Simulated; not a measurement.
# Tb7Pt8Ga8, LDA: a self-consistent calculation at fixed positions

Program: an electronic-structure code (development build), plane waves with its own PAW datasets. The cell is a crystal's, with a point defect. It was generated, and needn't be a real material.

## Input

Lengths are in Å, energies in eV and positions fractional. Keys for the starting density, mixing and convergence are left out.

```yaml
crystal:
  lattice:
    - [6.931711, 0.061496, -0.109283]
    - [0.07856, 9.17251, -0.17651]
    - [-0.12093, -0.152896, 7.953244]
  atoms:
    - { symbol: Tb, position: [0.980589, 0.131914, 0.695719] }
    - { symbol: Tb, position: [0.033653, 0.641536, 0.701426] }
    - { symbol: Tb, position: [0.540062, 0.37728, 0.224507] }
    - { symbol: Tb, position: [0.528176, 0.888594, 0.198171] }
    - { symbol: Tb, position: [0.495641, 0.126052, 0.793302] }
    - { symbol: Tb, position: [0.017265, 0.369522, 0.288757] }
    - { symbol: Tb, position: [0.029983, 0.872631, 0.321326] }
    - { symbol: Pt, position: [0.215423, 0.134547, 0.145755] }
    - { symbol: Pt, position: [0.223071, 0.618331, 0.109698] }
    - { symbol: Pt, position: [0.287831, 0.384705, 0.577407] }
    - { symbol: Pt, position: [0.279716, 0.877135, 0.625732] }
    - { symbol: Pt, position: [0.725693, 0.138284, 0.36712] }
    - { symbol: Pt, position: [0.717054, 0.621611, 0.377415] }
    - { symbol: Pt, position: [0.788722, 0.362256, 0.869361] }
    - { symbol: Pt, position: [0.791854, 0.861002, 0.869505] }
    - { symbol: Ga, position: [0.31341, 0.120665, 0.424005] }
    - { symbol: Ga, position: [0.320993, 0.609124, 0.415214] }
    - { symbol: Ga, position: [0.181817, 0.386838, 0.915823] }
    - { symbol: Ga, position: [0.161951, 0.861708, 0.920942] }
    - { symbol: Ga, position: [0.834563, 0.130223, 0.095678] }
    - { symbol: Ga, position: [0.823105, 0.627322, 0.067405] }
    - { symbol: Ga, position: [0.652683, 0.405749, 0.569747] }
    - { symbol: Ga, position: [0.648375, 0.908639, 0.584615] }
kpoints:
  mp_grid: { grid: [3, 2, 3], shift: [0.0, 0.5, 0.5] }
magnetization:
  spin_polarized: false
scf:
  occupations: { method: fermi_dirac, width: 0.1095 }
  lower_state_search: "off"
hamiltonian:
  pseudopotentials: { kind: paw }
  xc: lda
basis:
  ecutwfc: 420
```

## Result

- Free energy: -195736.7920 eV per cell, -8510.2953 eV per atom (its zero depends on the PAW datasets)
- Energy extrapolated to zero smearing: -195733.4959 eV per cell
- Valence electrons: 381
- k-points at the start of the run: 9
- Spin: not polarised

Electrons near each atom are the smooth valence density's integral over a sphere (radii in Å: Tb 1.40, Pt 1.40, Ga 1.40). The spheres may overlap, only waves up to 11 Å⁻¹ are summed, and the values aren't ionic charges.

| Atom | Electrons |
|---|---|
| Tb 1 | 16.87 |
| Tb 2 | 16.92 |
| Tb 3 | 16.96 |
| Tb 4 | 16.86 |
| Tb 5 | 16.88 |
| Tb 6 | 16.95 |
| Tb 7 | 16.88 |
| Pt 8 | 17.06 |
| Pt 9 | 16.97 |
| Pt 10 | 17.03 |
| Pt 11 | 17.01 |
| Pt 12 | 17.08 |
| Pt 13 | 16.99 |
| Pt 14 | 16.92 |
| Pt 15 | 16.98 |
| Ga 16 | 12.29 |
| Ga 17 | 12.18 |
| Ga 18 | 11.96 |
| Ga 19 | 12.10 |
| Ga 20 | 12.25 |
| Ga 21 | 11.94 |
| Ga 22 | 12.11 |
| Ga 23 | 12.12 |

Long-wave Fourier components of the smooth valence density, as the integral over the cell of the density times exp(-iG·r), in electrons:

| h k l | d, Å | Re | Im |
|---|---|---|---|
| 0 1 0 | 9.166 | 9.12 | -14.5 |
| 0 0 1 | 7.946 | -14.1 | -20.6 |
| 1 0 0 | 6.928 | 17.4 | -2.43 |
| 0 1 -1 | 6.120 | 3.26 | -11.0 |
| 0 1 1 | 5.894 | 1.27 | 15.7 |
| 1 1 0 | 5.572 | -1.72 | 15.8 |
| 1 -1 0 | 5.484 | -14.6 | -8.95 |
| 1 0 -1 | 5.303 | 23.6 | -7.06 |
| 1 0 1 | 5.145 | 25.6 | 21.9 |
| 1 1 -1 | 4.668 | 7.37 | 8.98 |
| 0 2 0 | 4.583 | 2.01 | 13.0 |
| 1 -1 -1 | 4.516 | -18.9 | 16.4 |
| 1 -1 1 | 4.511 | 0.83 | -13.8 |
| 1 1 1 | 4.463 | -24.2 | -4.77 |

This state isn't known to be the ground state. Spin polarisation was switched off, and a magnetic state may lie much lower.
